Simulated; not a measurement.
# Br6B2, a composed functional: a self-consistent calculation at fixed positions

Program: an electronic-structure code (development build), plane waves with its own PAW datasets. The cell is a crystal's, with a point defect. It was generated, and needn't be a real material.

## Input

Lengths are in Å, energies in eV and positions fractional. Keys for the starting density, mixing and convergence are left out.

```yaml
crystal:
  lattice:
    - [6.35922, 0.019022, 0.092253]
    - [-3.163136, 5.508648, -0.079189]
    - [0.098849, -0.040907, 6.689936]
  atoms:
    - { symbol: Br, position: [0.337894, 0.000421, 0.24697] }
    - { symbol: B, position: [0.343413, 0.337385, 0.758395] }
    - { symbol: Br, position: [0.006139, 0.330604, 0.244269] }
    - { symbol: Br, position: [0.66288, 0.992709, 0.753978] }
    - { symbol: Br, position: [0.67036, 0.679462, 0.250477] }
    - { symbol: Br, position: [0.002403, 0.672206, 0.74343] }
    - { symbol: B, position: [0.332537, 0.667989, 0.248469] }
    - { symbol: Br, position: [0.664657, 0.335577, 0.743317] }
kpoints:
  mp_grid: { grid: [2, 2, 2], shift: [0, 0, 0] }
magnetization:
  spin_polarized: false
scf:
  occupations: { method: cold, width: 0.0782 }
hamiltonian:
  pseudopotentials: { kind: paw }
  xc: { preset: r2scan0, exx: 0.063 }
basis:
  ecutwfc: 500
```

## Result

The hybrid ran on the mesh above. Its free energy and density were then corrected to a 3×3×3 mesh, by adding the change that an r2SCAN run showed between the two meshes.

- Free energy: -17062.8145 eV per cell, -2132.8518 eV per atom (its zero depends on the PAW datasets)
- Valence electrons: 48
- k-points at the start of the run: 8
- Spin: not polarised

Electrons near each atom are the smooth valence density's integral over a sphere (radii in Å: Br 1.40, B 1.15). The spheres may overlap, only waves up to 11 Å⁻¹ are summed, and the values aren't ionic charges.

| Atom | Electrons |
|---|---|
| Br 1 | 6.05 |
| B 2 | 2.13 |
| Br 3 | 6.03 |
| Br 4 | 6.23 |
| Br 5 | 6.04 |
| Br 6 | 6.24 |
| B 7 | 2.36 |
| Br 8 | 6.62 |

Long-wave Fourier components of the smooth valence density, as its integral over the cell times exp(-iG·r), in electrons:

| h k l | d, Å | Re | Im |
|---|---|---|---|
| 0 0 1 | 6.687 | 0.13 | -0.01 |
| 1 0 0 | 5.523 | -2.31 | 5.14 |
| 0 1 0 | 5.518 | -1.52 | 0.68 |
| 1 -1 0 | 5.494 | -6.33 | -2.16 |
| 1 -1 1 | 4.312 | 5.80 | -3.21 |
| 1 0 1 | 4.300 | -7.56 | -0.35 |
| 0 1 -1 | 4.282 | -2.53 | 0.06 |
| 0 1 1 | 4.231 | 2.97 | -0.51 |
| 1 0 -1 | 4.219 | 7.27 | -0.16 |
| 1 -1 -1 | 4.181 | -5.49 | 4.11 |
| 0 0 2 | 3.344 | -22.7 | -0.59 |
| 1 1 0 | 3.192 | -4.68 | -1.36 |
| 2 -1 0 | 3.179 | -3.84 | 1.97 |
| 1 -2 0 | 3.175 | -4.08 | -1.44 |

This state isn't known to be the ground state.
